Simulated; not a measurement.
# Ni2S2O6, r2SCAN: a self-consistent calculation at fixed positions

Program: an electronic-structure code (development build), plane waves with its own PAW datasets. The cell is a known structure type with other elements put in, at an estimated volume. It was generated, and needn't be a real material.

## Input

Lengths are in Å, energies in eV and positions fractional. Keys for the starting density, mixing and convergence are left out.

```yaml
crystal:
  lattice:
    - [5.018151, 0.0, 0.0]
    - [-2.509076, 4.345847, 0.0]
    - [-2.509076, 1.448612, 5.344559]
  atoms:
    - { symbol: Ni, position: [0.0, 0.0, 0.0] }
    - { symbol: Ni, position: [0.5, 0.5, 0.5] }
    - { symbol: S, position: [0.25, 0.75, 0.75] }
    - { symbol: S, position: [0.75, 0.25, 0.25] }
    - { symbol: O, position: [0.9701, 0.4701, 0.75] }
    - { symbol: O, position: [0.5299, 0.75, 0.75] }
    - { symbol: O, position: [0.25, 0.0299, 0.75] }
    - { symbol: O, position: [0.0299, 0.5299, 0.25] }
    - { symbol: O, position: [0.4701, 0.25, 0.25] }
    - { symbol: O, position: [0.75, 0.9701, 0.25] }
kpoints:
  mp_grid: { grid: [4, 4, 4], shift: [0.0, 0.0, 0.5] }
magnetization:
  spin_polarized: false
scf:
  occupations: { method: fermi_dirac }
  lower_state_search: "off"
hamiltonian:
  pseudopotentials: { kind: paw }
  xc: r2scan
basis:
  ecutwfc: 500
```

## Result

- Free energy: -16899.8472 eV per cell, -1689.9847 eV per atom (its zero depends on the PAW datasets)
- Energy extrapolated to zero smearing: -16899.7266 eV per cell
- Valence electrons: 84
- k-points at the start of the run: 10
- Spin: not polarised

Electrons near each atom are the smooth valence density's integral over a sphere (radii in Å: Ni 1.38, S 1.32, O 0.95). The spheres may overlap, only waves up to 11 Å⁻¹ are summed, and the values aren't ionic charges.

| Atom | Electrons |
|---|---|
| Ni 1 | 17.21 |
| Ni 2 | 17.21 |
| S 3 | 10.00 |
| S 4 | 10.00 |
| O 5 | 6.01 |
| O 6 | 6.01 |
| O 7 | 6.01 |
| O 8 | 6.01 |
| O 9 | 6.01 |
| O 10 | 6.01 |

Long-wave Fourier components of the smooth valence density, as its integral over the cell times exp(-iG·r), in electrons:

| h k l | d, Å | Re | Im |
|---|---|---|---|
| 1 0 -1 | 3.821 | 17.2 | 0.00 |
| 0 1 1 | 3.821 | 17.2 | 0.00 |
| 1 -1 0 | 3.821 | 17.2 | 0.00 |
| 1 0 1 | 2.946 | 37.0 | 0.00 |
| 1 -1 -2 | 2.946 | 37.0 | 0.00 |
| 0 1 -1 | 2.946 | 37.0 | 0.00 |
| 0 0 2 | 2.672 | -2.30 | 0.00 |
| 1 1 0 | 2.509 | 18.1 | 0.00 |
| 2 -1 -1 | 2.509 | 18.1 | 0.00 |
| 1 -2 -1 | 2.509 | 18.1 | 0.00 |
| 1 1 1 | 2.271 | 16.4 | 0.00 |
| 2 -1 0 | 2.271 | -16.4 | 0.00 |
| 2 -1 -2 | 2.271 | 16.4 | 0.00 |
| 1 1 -1 | 2.271 | -16.4 | 0.00 |

This state isn't known to be the ground state.
